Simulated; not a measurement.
# V4As2, PBE with spin-orbit coupling: a self-consistent calculation at fixed positions

Program: an electronic-structure code (development build), plane waves with its own PAW datasets. The cell is a known structure type with other elements put in, at an estimated volume. It was generated, and needn't be a real material.

## Input

Lengths are in Å, energies in eV and positions fractional. Keys for the starting density, mixing and convergence are left out.

```yaml
crystal:
  lattice:
    - [3.668555, 0.0, 0.0]
    - [0.0, 3.668555, 0.0]
    - [0.0, 0.0, 6.47836]
  atoms:
    - { symbol: V, position: [0.0, 0.0, 0.0], spin: 2, spin_axis: [0.0, 0.0, 1.0] }
    - { symbol: V, position: [0.5, 0.5, 0.0], spin: 2, spin_axis: [0.0, 0.0, 1.0] }
    - { symbol: V, position: [0.5, 0.0, 0.675], spin: 2, spin_axis: [0.0, 0.0, 1.0] }
    - { symbol: V, position: [0.0, 0.5, 0.325], spin: 2, spin_axis: [0.0, 0.0, 1.0] }
    - { symbol: As, position: [0.5, 0.0, 0.275] }
    - { symbol: As, position: [0.0, 0.5, 0.725] }
kpoints:
  mp_grid: { grid: [5, 5, 3], shift: [0.5, 0.5, 0.5] }
magnetization:
  noncollinear: true
  spin_orbit: true
scf:
  occupations: { method: gaussian, width: 0.0154 }
hamiltonian:
  pseudopotentials: { kind: paw_fr }
  xc: pbe
basis:
  ecutwfc: 420
```

## Result

- Free energy: -21364.8124 eV per cell, -3560.8021 eV per atom (its zero depends on the PAW datasets)
- Energy extrapolated to zero smearing: -21364.8120 eV per cell
- Valence electrons: 82
- k-points at the start of the run: 12
- Spin: spinor wavefunctions
- Total spin moment of the cell: about (0.0, 0.0, 0.6) μB

Electrons near each atom are the smooth valence density's integral over a sphere (radii in Å: V 1.40, As 1.40). The spheres may overlap, only waves up to 11 Å⁻¹ are summed, and the values aren't ionic charges. The spin moments are the program's own, under a smooth weight round each atom that overlaps its neighbours', so an atom can show some of a neighbour's spin and they needn't add up to the total.

| Atom | Electrons | Spin moment (x, y, z), μB |
|---|---|---|
| V 1 | 12.64 | 0.00, 0.00, 0.02 |
| V 2 | 12.64 | 0.00, 0.00, 0.02 |
| V 3 | 12.23 | 0.00, 0.00, 0.22 |
| V 4 | 12.23 | 0.00, 0.00, 0.22 |
| As 5 | 14.53 | 0.00, 0.00, 0.00 |
| As 6 | 14.53 | 0.00, 0.00, 0.00 |

Long-wave Fourier components of the smooth valence density, as its integral over the cell times exp(-iG·r), in electrons:

| h k l | d, Å | Re | Im |
|---|---|---|---|
| 0 0 1 | 6.478 | 8.57 | 0.00 |
| 0 0 2 | 3.239 | -12.7 | 0.00 |
| 0 1 1 | 3.192 | 0.00 | -5.08 |
| 0 1 -1 | 3.192 | 0.00 | 5.08 |
| 1 0 1 | 3.192 | 0.00 | 5.08 |
| 1 0 -1 | 3.192 | 0.00 | -5.08 |
| 1 1 0 | 2.594 | -18.1 | 0.00 |
| 1 -1 0 | 2.594 | -18.1 | 0.00 |
| 0 1 2 | 2.428 | 0.00 | -5.85 |
| 0 1 -2 | 2.428 | 0.00 | 5.85 |
| 1 0 2 | 2.428 | 0.00 | 5.85 |
| 1 0 -2 | 2.428 | 0.00 | -5.85 |
| 1 1 1 | 2.408 | 22.8 | 0.00 |
| 1 1 -1 | 2.408 | 22.8 | 0.00 |

This state isn't known to be the ground state.
